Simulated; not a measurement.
# GdAsP2Cu2Li, PBE: a self-consistent calculation at fixed positions

Program: an electronic-structure code (development build), plane waves with its own PAW datasets. The cell is a stack of two films. It was generated, and needn't be a real material.

## Input

Lengths are in Å, energies in eV and positions fractional. Keys for the starting density, mixing and convergence are left out.

```yaml
crystal:
  lattice:
    - [4.090365, -0.02528, -0.058698]
    - [-0.02528, 3.964475, 0.040693]
    - [-0.124474, 0.086292, 8.574671]
  atoms:
    - { symbol: Gd, position: [0.562596, 0.413164, 0.179935] }
    - { symbol: As, position: [0.068839, 0.909169, 0.182303] }
    - { symbol: P, position: [0.641928, 0.659168, 0.724808] }
    - { symbol: P, position: [0.641526, 0.649943, 0.489454] }
    - { symbol: Cu, position: [0.139221, 0.666265, 0.873843] }
    - { symbol: Cu, position: [0.636454, 0.164732, 0.877156] }
    - { symbol: Li, position: [0.142557, 0.162832, 0.608412] }
kpoints:
  mp_grid: { grid: [5, 5, 2], shift: [0.0, 0.0, 0.0] }
magnetization:
  spin_polarized: false
scf:
  occupations: { method: fermi_dirac }
  lower_state_search: "off"
hamiltonian:
  pseudopotentials: { kind: paw }
  xc: pbe
basis:
  ecutwfc: 420
```

## Result

- Free energy: -29149.9205 eV per cell, -4164.2744 eV per atom (its zero depends on the PAW datasets)
- Energy extrapolated to zero smearing: -29149.4830 eV per cell
- Valence electrons: 84
- k-points at the start of the run: 26
- Spin: not polarised

Electrons near each atom are the smooth valence density's integral over a sphere (radii in Å: Gd 1.40, As 1.40, P 1.39, Cu 1.40, Li 1.40). The spheres may overlap, only waves up to 11 Å⁻¹ are summed, and the values aren't ionic charges.

| Atom | Electrons |
|---|---|
| Gd 1 | 15.90 |
| As 2 | 14.06 |
| P 3 | 4.90 |
| P 4 | 4.57 |
| Cu 5 | 18.37 |
| Cu 6 | 18.44 |
| Li 7 | 2.42 |

Long-wave Fourier components of the smooth valence density, as its integral over the cell times exp(-iG·r), in electrons:

| h k l | d, Å | Re | Im |
|---|---|---|---|
| 0 0 1 | 8.571 | 31.6 | 3.61 |
| 0 0 2 | 4.285 | -15.7 | 10.8 |
| 1 0 0 | 4.089 | -3.71 | 2.63 |
| 0 1 0 | 3.964 | -2.98 | 2.59 |
| 1 0 -1 | 3.732 | 0.69 | -1.21 |
| 1 0 1 | 3.650 | -0.56 | -0.83 |
| 0 1 1 | 3.625 | -0.60 | -1.21 |
| 0 1 -1 | 3.570 | 1.76 | -1.46 |
| 1 0 -2 | 3.002 | 0.92 | 0.94 |
| 0 1 2 | 2.939 | -0.89 | -1.11 |
| 1 0 2 | 2.917 | -1.11 | -0.04 |
| 0 1 -2 | 2.881 | 1.81 | -0.81 |
| 1 -1 0 | 2.863 | -12.0 | -20.8 |
| 0 0 3 | 2.857 | -39.2 | 25.4 |

This state isn't known to be the ground state.
